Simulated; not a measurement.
# Br4Bi2Ag2, a composed functional: a self-consistent calculation at fixed positions

Program: an electronic-structure code (development build), plane waves with its own PAW datasets. The cell is a known structure type with other elements put in, then strained and with its atoms displaced. It was generated, and needn't be a real material.

## Input

Lengths are in Å, energies in eV and positions fractional. Keys for the starting density, mixing and convergence are left out.

```yaml
crystal:
  lattice:
    - [-3.940101, 3.940748, 3.618829]
    - [3.939894, -3.940909, 3.618778]
    - [3.939775, 3.940583, -3.619004]
  atoms:
    - { symbol: Br, position: [0.680552, 0.181126, 0.856894] }
    - { symbol: Br, position: [0.18152, 0.314797, 0.508866] }
    - { symbol: Br, position: [0.316782, 0.819043, 0.138385] }
    - { symbol: Br, position: [0.804291, 0.680547, 0.503307] }
    - { symbol: Bi, position: [0.253109, 0.252457, 0.005662] }
    - { symbol: Bi, position: [0.762499, 0.756353, 0.98955] }
    - { symbol: Ag, position: [0.249456, 0.745663, 0.502102] }
    - { symbol: Ag, position: [0.753745, 0.252788, 0.505785] }
kpoints:
  mp_grid: { grid: [4, 4, 3], shift: [0.5, 0.5, 0.0] }
magnetization:
  spin_polarized: false
scf:
  occupations: { method: gaussian, width: 0.0162 }
  lower_state_search: "off"
hamiltonian:
  pseudopotentials: { kind: paw }
  xc: { exchange: r2scan, correlation: pbe }
basis:
  ecutwfc: 500
```

## Result

- Free energy: -51196.0931 eV per cell, -6399.5116 eV per atom (its zero depends on the PAW datasets)
- Energy extrapolated to zero smearing: -51196.0927 eV per cell
- Valence electrons: 96
- k-points at the start of the run: 24
- Spin: not polarised

Electrons near each atom are the smooth valence density's integral over a sphere (radii in Å: Br 1.40, Bi 1.40, Ag 1.40). The spheres may overlap, only waves up to 11 Å⁻¹ are summed, and the values aren't ionic charges.

| Atom | Electrons |
|---|---|
| Br 1 | 6.10 |
| Br 2 | 6.09 |
| Br 3 | 6.08 |
| Br 4 | 6.08 |
| Bi 5 | 12.56 |
| Bi 6 | 12.56 |
| Ag 7 | 17.90 |
| Ag 8 | 17.94 |

Long-wave Fourier components of the smooth valence density, as its integral over the cell times exp(-iG·r), in electrons:

| h k l | d, Å | Re | Im |
|---|---|---|---|
| 1 -1 0 | 5.573 | -12.6 | 0.12 |
| 0 0 1 | 5.572 | -13.2 | 1.70 |
| 0 1 -1 | 5.331 | 1.38 | 0.24 |
| 1 0 0 | 5.331 | 0.72 | 0.10 |
| 1 0 -1 | 5.330 | 2.36 | -0.49 |
| 0 1 0 | 5.330 | -0.31 | -0.09 |
| 1 -1 1 | 3.941 | 38.2 | -1.39 |
| 1 -1 -1 | 3.940 | 38.5 | -0.78 |
| 1 1 -1 | 3.619 | -31.3 | 1.83 |
| 1 -2 1 | 3.169 | 8.84 | 0.00 |
| 2 -1 0 | 3.169 | 9.07 | 0.42 |
| 0 1 -2 | 3.169 | -6.54 | -0.15 |
| 1 0 1 | 3.169 | -9.31 | -0.13 |
| 2 -1 -1 | 3.168 | -7.20 | -0.79 |

This state isn't known to be the ground state.
